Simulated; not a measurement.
# AlGe2Ir2, a composed functional: a self-consistent calculation at fixed positions

Program: an electronic-structure code (development build), plane waves with its own PAW datasets. The cell is a known structure type with other elements put in, at an estimated volume. It was generated, and needn't be a real material.

## Input

Lengths are in Å, energies in eV and positions fractional. Keys for the starting density, mixing and convergence are left out.

```yaml
crystal:
  lattice:
    - [0.0, 3.97288957, 0.0]
    - [3.97288957, 0.0, 0.0]
    - [1.98644528, 1.98644528, -4.66764798]
  atoms:
    - { symbol: Al, position: [0.0, 0.0, 0.0] }
    - { symbol: Ge, position: [0.375, 0.375, 0.25] }
    - { symbol: Ge, position: [0.625, 0.625, 0.75] }
    - { symbol: Ir, position: [0.75, 0.25, 0.5] }
    - { symbol: Ir, position: [0.25, 0.75, 0.5] }
kpoints:
  mp_grid: { grid: [5, 5, 4], shift: [0.5, 0.5, 0.5] }
magnetization:
  spin_polarized: false
scf:
  occupations: { method: fermi_dirac }
  lower_state_search: "off"
hamiltonian:
  pseudopotentials: { kind: paw }
  xc: { exchange: slater, correlation: pbe }
basis:
  ecutwfc: 420
```

## Result

- Free energy: -32007.9855 eV per cell, -6401.5971 eV per atom (its zero depends on the PAW datasets)
- Energy extrapolated to zero smearing: -32007.9597 eV per cell
- Valence electrons: 65
- k-points at the start of the run: 30
- Spin: not polarised

Electrons near each atom are the smooth valence density's integral over a sphere (radii in Å: Al 1.40, Ge 1.40, Ir 1.40). The spheres may overlap, only waves up to 11 Å⁻¹ are summed, and the values aren't ionic charges.

| Atom | Electrons |
|---|---|
| Al 1 | 1.86 |
| Ge 2 | 14.20 |
| Ge 3 | 14.20 |
| Ir 4 | 16.50 |
| Ir 5 | 16.50 |

Long-wave Fourier components of the smooth valence density, as its integral over the cell times exp(-iG·r), in electrons:

| h k l | d, Å | Re | Im |
|---|---|---|---|
| 0 0 1 | 4.668 | -25.4 | 0.00 |
| 0 1 0 | 3.656 | -14.2 | 0.00 |
| 0 1 1 | 3.656 | -14.2 | 0.00 |
| 1 0 0 | 3.656 | -14.2 | 0.00 |
| 1 0 1 | 3.656 | -14.2 | 0.00 |
| 1 1 1 | 2.809 | 0.30 | 0.00 |
| 1 -1 0 | 2.809 | 0.30 | 0.00 |
| 0 1 -1 | 2.450 | 12.1 | 0.00 |
| 1 0 2 | 2.450 | 12.1 | 0.00 |
| 0 1 2 | 2.450 | 12.1 | 0.00 |
| 1 0 -1 | 2.450 | 12.1 | 0.00 |
| 1 1 0 | 2.407 | 15.3 | 0.00 |
| 1 1 2 | 2.407 | 15.3 | 0.00 |
| 1 -1 1 | 2.407 | 15.3 | 0.00 |

This state isn't known to be the ground state.
